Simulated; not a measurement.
# NaBeH3, PBE: a self-consistent calculation at fixed positions

Program: an electronic-structure code (development build), plane waves with its own PAW datasets. The cell is strained, with displaced atoms. It was generated, and needn't be a real material.

## Input

Lengths are in Å, energies in eV and positions fractional. Keys for the starting density, mixing and convergence are left out.

```yaml
crystal:
  lattice:
    - [3.152924, 0.005167, -0.012279]
    - [0.005167, 3.123304, -0.02044]
    - [-0.012279, -0.02044, 3.163419]
  atoms:
    - { symbol: Na, position: [0.530759, 0.480918, 0.481059] }
    - { symbol: Be, position: [0.979813, 0.988594, 0.981259] }
    - { symbol: H, position: [0.997723, 0.005525, 0.516095] }
    - { symbol: H, position: [0.51552, 0.021665, 0.999559] }
    - { symbol: H, position: [0.983888, 0.491989, 0.025195] }
kpoints:
  mp_grid: { grid: [6, 6, 6], shift: [0.0, 0.5, 0.5] }
magnetization:
  spin_polarized: false
scf:
  occupations: { method: fermi_dirac }
  lower_state_search: "off"
hamiltonian:
  pseudopotentials: { kind: paw }
  xc: pbe
basis:
  ecutwfc: 420
```

## Result

- Free energy: -1626.6511 eV per cell, -325.3302 eV per atom (its zero depends on the PAW datasets)
- Energy extrapolated to zero smearing: -1626.6511 eV per cell
- Valence electrons: 14
- k-points at the start of the run: 108
- Spin: not polarised

Electrons near each atom are the smooth valence density's integral over a sphere (radii in Å: Na 1.40, Be 1.31, H 0.66). The spheres may overlap, only waves up to 11 Å⁻¹ are summed, and the values aren't ionic charges.

| Atom | Electrons |
|---|---|
| Na 1 | 8.65 |
| Be 2 | 2.56 |
| H 3 | 0.75 |
| H 4 | 0.75 |
| H 5 | 0.75 |

Long-wave Fourier components of the smooth valence density, as its integral over the cell times exp(-iG·r), in electrons:

| h k l | d, Å | Re | Im |
|---|---|---|---|
| 0 0 1 | 3.163 | -5.34 | -0.75 |
| 1 0 0 | 3.153 | -5.26 | 1.60 |
| 0 1 0 | 3.123 | -5.32 | -0.93 |
| 1 0 -1 | 2.242 | 5.03 | -1.63 |
| 0 1 -1 | 2.237 | 5.32 | -0.27 |
| 1 0 1 | 2.224 | 5.27 | -0.25 |
| 1 1 0 | 2.222 | 5.29 | -0.31 |
| 1 -1 0 | 2.215 | 4.99 | -1.74 |
| 0 1 1 | 2.208 | 5.10 | 1.48 |
| 1 1 -1 | 1.831 | -6.16 | 0.88 |
| 1 -1 1 | 1.818 | -6.15 | 1.05 |
| 1 -1 -1 | 1.811 | -5.75 | 1.89 |
| 1 1 1 | 1.806 | -6.18 | -0.02 |
| 0 0 2 | 1.582 | 5.08 | 0.81 |

This state isn't known to be the ground state.
